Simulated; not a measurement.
# RbAlF4, PBE0: a self-consistent calculation at fixed positions

Program: an electronic-structure code (development build), plane waves with its own PAW datasets. The cell is strained, with displaced atoms. It was generated, and needn't be a real material.

## Input

Lengths are in Å, energies in eV and positions fractional. Keys for the starting density, mixing and convergence are left out.

```yaml
crystal:
  lattice:
    - [3.694929, 0.03249, -0.003674]
    - [0.03249, 3.713125, 0.013204]
    - [-0.006333, 0.022759, 6.306826]
  atoms:
    - { symbol: Rb, position: [0.494335, 0.496721, 0.503702] }
    - { symbol: Al, position: [0.010543, 0.003984, 0.994363] }
    - { symbol: F, position: [0.511756, 0.001089, 0.991258] }
    - { symbol: F, position: [0.98331, 0.508946, 0.008322] }
    - { symbol: F, position: [0.014265, 0.005547, 0.284951] }
    - { symbol: F, position: [0.98928, 0.010624, 0.722273] }
kpoints:
  mp_grid: { grid: [3, 3, 2], shift: [0, 0, 0] }
magnetization:
  spin_polarized: false
scf:
  occupations: { method: cold, width: 0.0176 }
hamiltonian:
  pseudopotentials: { kind: paw }
  xc: pbe0
basis:
  ecutwfc: 420
```

## Result

The hybrid ran on the mesh above. Its free energy and density were then corrected to a 5×5×3 mesh, by adding the change that a PBE run showed between the two meshes.

- Free energy: -7050.0330 eV per cell, -1175.0055 eV per atom (its zero depends on the PAW datasets)
- Valence electrons: 40
- k-points at the start of the run: 10
- Spin: not polarised

Electrons near each atom are the smooth valence density's integral over a sphere (radii in Å: Rb 1.40, Al 1.40, F 0.96). The spheres may overlap, only waves up to 11 Å⁻¹ are summed, and the values aren't ionic charges.

| Atom | Electrons |
|---|---|
| Rb 1 | 7.45 |
| Al 2 | 4.39 |
| F 3 | 6.84 |
| F 4 | 6.83 |
| F 5 | 6.78 |
| F 6 | 6.82 |

Long-wave Fourier components of the smooth valence density, as its integral over the cell times exp(-iG·r), in electrons:

| h k l | d, Å | Re | Im |
|---|---|---|---|
| 0 0 1 | 6.307 | 5.35 | 0.29 |
| 0 1 0 | 3.713 | 7.71 | -0.45 |
| 1 0 0 | 3.695 | 7.66 | 0.71 |
| 0 1 1 | 3.209 | 2.97 | 1.04 |
| 1 0 -1 | 3.191 | 3.58 | 1.84 |
| 0 1 -1 | 3.189 | 2.52 | -0.09 |
| 1 0 1 | 3.185 | 1.82 | 0.56 |
| 0 0 2 | 3.153 | 5.59 | 0.35 |
| 1 1 0 | 2.642 | 3.67 | -0.29 |
| 1 -1 0 | 2.596 | 3.60 | -0.04 |
| 1 1 1 | 2.440 | -15.1 | 0.27 |
| 1 1 -1 | 2.434 | -13.8 | -0.04 |
| 0 1 2 | 2.412 | -11.8 | 2.23 |
| 1 -1 -1 | 2.406 | -13.3 | -0.63 |

This state isn't known to be the ground state.
